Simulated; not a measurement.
# Rh2LuSi2, PBE: a self-consistent calculation at fixed positions

Program: an electronic-structure code (development build), plane waves with its own PAW datasets. The cell is strained, with displaced atoms. It was generated, and needn't be a real material.

## Input

Lengths are in Å, energies in eV and positions fractional. Keys for the starting density, mixing and convergence are left out.

```yaml
crystal:
  lattice:
    - [-0.011877, 4.020579, -0.005863]
    - [4.017747, -0.011877, -0.004582]
    - [2.008588, 2.011585, -4.96145]
  atoms:
    - { symbol: Rh, position: [0.80619, 0.256031, 0.496738] }
    - { symbol: Rh, position: [0.24661, 0.751887, 0.500153] }
    - { symbol: Lu, position: [0.996192, 0.980175, 0.013369] }
    - { symbol: Si, position: [0.374905, 0.418667, 0.267856] }
    - { symbol: Si, position: [0.655775, 0.640803, 0.706783] }
kpoints:
  mp_grid: { grid: [5, 5, 4], shift: [0.0, 0.5, 0.0] }
magnetization:
  spin_polarized: false
scf:
  occupations: { method: fermi_dirac }
  lower_state_search: "off"
hamiltonian:
  pseudopotentials: { kind: paw }
  xc: pbe
basis:
  ecutwfc: 420
```

## Result

- Free energy: -28813.6380 eV per cell, -5762.7276 eV per atom (its zero depends on the PAW datasets)
- Energy extrapolated to zero smearing: -28813.5927 eV per cell
- Valence electrons: 67
- k-points at the start of the run: 51
- Spin: not polarised

Electrons near each atom are the smooth valence density's integral over a sphere (radii in Å: Rh 1.40, Lu 1.40, Si 1.40). The spheres may overlap, only waves up to 11 Å⁻¹ are summed, and the values aren't ionic charges.

| Atom | Electrons |
|---|---|
| Rh 1 | 16.89 |
| Rh 2 | 16.91 |
| Lu 3 | 22.80 |
| Si 4 | 4.28 |
| Si 5 | 4.25 |

Long-wave Fourier components of the smooth valence density, as its integral over the cell times exp(-iG·r), in electrons:

| h k l | d, Å | Re | Im |
|---|---|---|---|
| 0 0 1 | 4.956 | -8.19 | -2.15 |
| 1 0 1 | 3.729 | 12.5 | -0.41 |
| 0 1 1 | 3.726 | 17.5 | 0.98 |
| 1 0 0 | 3.722 | 21.5 | -0.09 |
| 0 1 0 | 3.720 | 16.0 | 2.92 |
| 1 -1 0 | 2.850 | -1.72 | 1.39 |
| 1 1 1 | 2.834 | -1.50 | 4.32 |
| 1 0 2 | 2.556 | 19.4 | -2.59 |
| 0 1 2 | 2.555 | 16.8 | -0.71 |
| 0 1 -1 | 2.549 | 16.4 | 2.92 |
| 1 0 -1 | 2.549 | 12.8 | 2.12 |
| 0 0 2 | 2.478 | 31.5 | -2.35 |
| 1 -1 1 | 2.471 | 32.1 | -5.08 |
| 1 -1 -1 | 2.470 | 31.8 | -2.90 |

This state isn't known to be the ground state.
